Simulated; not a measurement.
# VCl2, a composed functional: a self-consistent calculation at fixed positions

Program: an electronic-structure code (development build), plane waves with its own PAW datasets. The cell is a known structure type with other elements put in, at an estimated volume. It was generated, and needn't be a real material.

## Input

Lengths are in Å, energies in eV and positions fractional. Keys for the starting density, mixing and convergence are left out.

```yaml
crystal:
  lattice:
    - [3.61907342, 0.0, 0.0]
    - [-1.80953671, 3.13421417, 0.0]
    - [0.0, -2.08947312, 5.80153915]
  atoms:
    - { symbol: V, position: [0.0, 0.0, 0.0], spin: 2.0 }
    - { symbol: Cl, position: [0.58673, 0.17347, 0.7602] }
    - { symbol: Cl, position: [0.41327, 0.82653, 0.2398] }
kpoints:
  mp_grid: { grid: [4, 4, 2], shift: [0, 0, 0] }
magnetization:
  spin_polarized: true
scf:
  occupations: { method: fermi_dirac }
hamiltonian:
  pseudopotentials: { kind: paw }
  xc: { preset: r2scan0, exx: 0.131 }
basis:
  ecutwfc: 500
```

## Result

The hybrid ran on the mesh above. Its free energy and density were then corrected to a 6×6×3 mesh, by adding the change that an r2SCAN run showed between the two meshes.

- Free energy: -5088.4581 eV per cell, -1696.1527 eV per atom (its zero depends on the PAW datasets)
- Valence electrons: 27
- k-points at the start of the run: 14
- Spin: collinear
- Total spin moment of the cell: about 3.0 μB

Electrons near each atom are the smooth valence density's integral over a sphere (radii in Å: V 1.40, Cl 1.28). The spheres may overlap, only waves up to 11 Å⁻¹ are summed, and the values aren't ionic charges. The spin moments are the program's own, from other spheres that don't overlap.

| Atom | Electrons | Spin moment, μB |
|---|---|---|
| V 1 | 11.91 | 2.54 |
| Cl 2 | 6.31 | 0.01 |
| Cl 3 | 6.31 | 0.01 |

Long-wave Fourier components of the smooth valence density, as the integral over the cell of the density times exp(-iG·r), in electrons:

| h k l | d, Å | Re | Im |
|---|---|---|---|
| 0 0 1 | 5.801 | 11.9 | 0.00 |
| 0 1 -1 | 3.085 | 2.27 | 0.00 |
| 1 0 0 | 3.085 | 2.27 | 0.00 |
| 1 -1 0 | 3.085 | 2.27 | 0.00 |
| 0 1 0 | 2.949 | 11.4 | 0.00 |
| 1 0 -1 | 2.949 | 11.4 | 0.00 |
| 1 -1 1 | 2.949 | 11.4 | 0.00 |
| 0 0 2 | 2.901 | 1.60 | 0.00 |
| 0 1 -2 | 2.543 | 4.28 | 0.00 |
| 1 0 1 | 2.543 | 4.28 | 0.00 |
| 1 -1 -1 | 2.543 | 4.28 | 0.00 |
| 0 1 1 | 2.329 | 10.9 | 0.00 |
| 1 0 -2 | 2.329 | 10.9 | 0.00 |
| 1 -1 2 | 2.329 | 10.9 | 0.00 |

This state isn't known to be the ground state. The atoms' spin moments are those before the correction to the finer mesh.
